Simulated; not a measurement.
# YSb, PBEsol: a self-consistent calculation at fixed positions

Program: an electronic-structure code (development build), plane waves with its own PAW datasets. The cell is a known structure type with other elements put in, at an estimated volume. It was generated, and needn't be a real material.

## Input

Lengths are in Å, energies in eV and positions fractional. Keys for the starting density, mixing and convergence are left out.

```yaml
crystal:
  lattice:
    - [0.0, 3.11159, 3.11159]
    - [3.11159, 0.0, 3.11159]
    - [3.11159, 3.11159, 0.0]
  atoms:
    - { symbol: "Y", position: [0.0, 0.0, 0.0] }
    - { symbol: Sb, position: [0.5, 0.5, 0.5] }
kpoints:
  mp_grid: { grid: [5, 5, 5], shift: [0.0, 0.0, 0.0] }
magnetization:
  spin_polarized: false
scf:
  occupations: { method: fermi_dirac, width: 0.084 }
  lower_state_search: "off"
hamiltonian:
  pseudopotentials: { kind: paw }
  xc: pbesol
basis:
  ecutwfc: 420
```

## Result

- Free energy: -10205.5411 eV per cell, -5102.7705 eV per atom (its zero depends on the PAW datasets)
- Energy extrapolated to zero smearing: -10205.5354 eV per cell
- Valence electrons: 26
- k-points at the start of the run: 10
- Spin: not polarised

Electrons near each atom are the smooth valence density's integral over a sphere (radii in Å: Y 1.40, Sb 1.40). The spheres may overlap, only waves up to 11 Å⁻¹ are summed, and the values aren't ionic charges.

| Atom | Electrons |
|---|---|
| Y 1 | 8.80 |
| Sb 2 | 13.29 |

Long-wave Fourier components of the smooth valence density, as its integral over the cell times exp(-iG·r), in electrons:

| h k l | d, Å | Re | Im |
|---|---|---|---|
| 0 0 1 | 3.593 | -3.99 | 0.00 |
| 0 1 0 | 3.593 | -3.99 | 0.00 |
| 1 0 0 | 3.593 | -3.99 | 0.00 |
| 1 1 1 | 3.593 | -3.99 | 0.00 |
| 0 1 1 | 3.112 | 14.6 | 0.00 |
| 1 0 1 | 3.112 | 14.6 | 0.00 |
| 1 1 0 | 3.112 | 14.6 | 0.00 |
| 1 2 1 | 2.200 | 9.90 | 0.00 |
| 2 1 1 | 2.200 | 9.90 | 0.00 |
| 0 1 -1 | 2.200 | 9.90 | 0.00 |
| 1 0 -1 | 2.200 | 9.90 | 0.00 |
| 1 1 2 | 2.200 | 9.90 | 0.00 |
| 1 -1 0 | 2.200 | 9.90 | 0.00 |
| 1 2 2 | 1.876 | -2.82 | 0.00 |

This state isn't known to be the ground state.
